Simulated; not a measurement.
# Dy4In2Ge4, PBEsol: a self-consistent calculation at fixed positions

Program: an electronic-structure code (development build), plane waves with its own PAW datasets. The cell is strained, with displaced atoms. It was generated, and needn't be a real material.

## Input

Lengths are in Å, energies in eV and positions fractional. Keys for the starting density, mixing and convergence are left out.

```yaml
crystal:
  lattice:
    - [7.256289, 0.000759, -0.010343]
    - [0.000759, 7.175126, -0.008374]
    - [-0.005911, -0.004786, 4.135677]
  atoms:
    - { symbol: Dy, position: [0.142489, 0.733441, 0.487304] }
    - { symbol: Dy, position: [0.28792, 0.213076, 0.509302] }
    - { symbol: Dy, position: [0.821611, 0.301871, 0.561691] }
    - { symbol: Dy, position: [0.671906, 0.846892, 0.493339] }
    - { symbol: In, position: [0.012797, 0.964099, 0.000637] }
    - { symbol: In, position: [0.507241, 0.525826, 0.925066] }
    - { symbol: Ge, position: [0.393909, 0.889374, 0.059008] }
    - { symbol: Ge, position: [0.119214, 0.375092, 0.019595] }
    - { symbol: Ge, position: [0.668135, 0.106791, 0.947805] }
    - { symbol: Ge, position: [0.932756, 0.622806, 0.984576] }
kpoints:
  mp_grid: { grid: [3, 3, 4], shift: [0.0, 0.0, 0.0] }
magnetization:
  spin_polarized: false
scf:
  occupations: { method: fermi_dirac }
  lower_state_search: "off"
hamiltonian:
  pseudopotentials: { kind: paw }
  xc: pbesol
basis:
  ecutwfc: 420
```

## Result

- Free energy: -70040.7279 eV per cell, -7004.0728 eV per atom (its zero depends on the PAW datasets)
- Energy extrapolated to zero smearing: -70039.2547 eV per cell
- Valence electrons: 162
- k-points at the start of the run: 19
- Spin: not polarised

Electrons near each atom are the smooth valence density's integral over a sphere (radii in Å: Dy 1.40, In 1.40, Ge 1.40). The spheres may overlap, only waves up to 11 Å⁻¹ are summed, and the values aren't ionic charges.

| Atom | Electrons |
|---|---|
| Dy 1 | 18.18 |
| Dy 2 | 18.05 |
| Dy 3 | 18.10 |
| Dy 4 | 18.07 |
| In 5 | 11.80 |
| In 6 | 11.49 |
| Ge 7 | 13.14 |
| Ge 8 | 13.33 |
| Ge 9 | 13.34 |
| Ge 10 | 13.38 |

Long-wave Fourier components of the smooth valence density, as its integral over the cell times exp(-iG·r), in electrons:

| h k l | d, Å | Re | Im |
|---|---|---|---|
| 1 0 0 | 7.256 | 11.2 | -0.08 |
| 0 1 0 | 7.175 | 8.38 | 2.70 |
| 1 1 0 | 5.103 | -12.9 | 5.33 |
| 1 -1 0 | 5.101 | -15.9 | 4.16 |
| 0 0 1 | 4.136 | 1.65 | 8.40 |
| 2 0 0 | 3.628 | -10.3 | -11.9 |
| 1 0 -1 | 3.598 | 12.4 | 0.86 |
| 1 0 1 | 3.589 | -10.3 | -1.06 |
| 0 2 0 | 3.588 | -22.1 | 13.8 |
| 0 1 -1 | 3.587 | -14.4 | 9.47 |
| 0 1 1 | 3.579 | 5.44 | -2.09 |
| 2 1 0 | 3.238 | 2.28 | 17.6 |
| 2 -1 0 | 3.237 | -25.9 | -27.6 |
| 1 1 -1 | 3.219 | 5.42 | -7.11 |

This state isn't known to be the ground state.
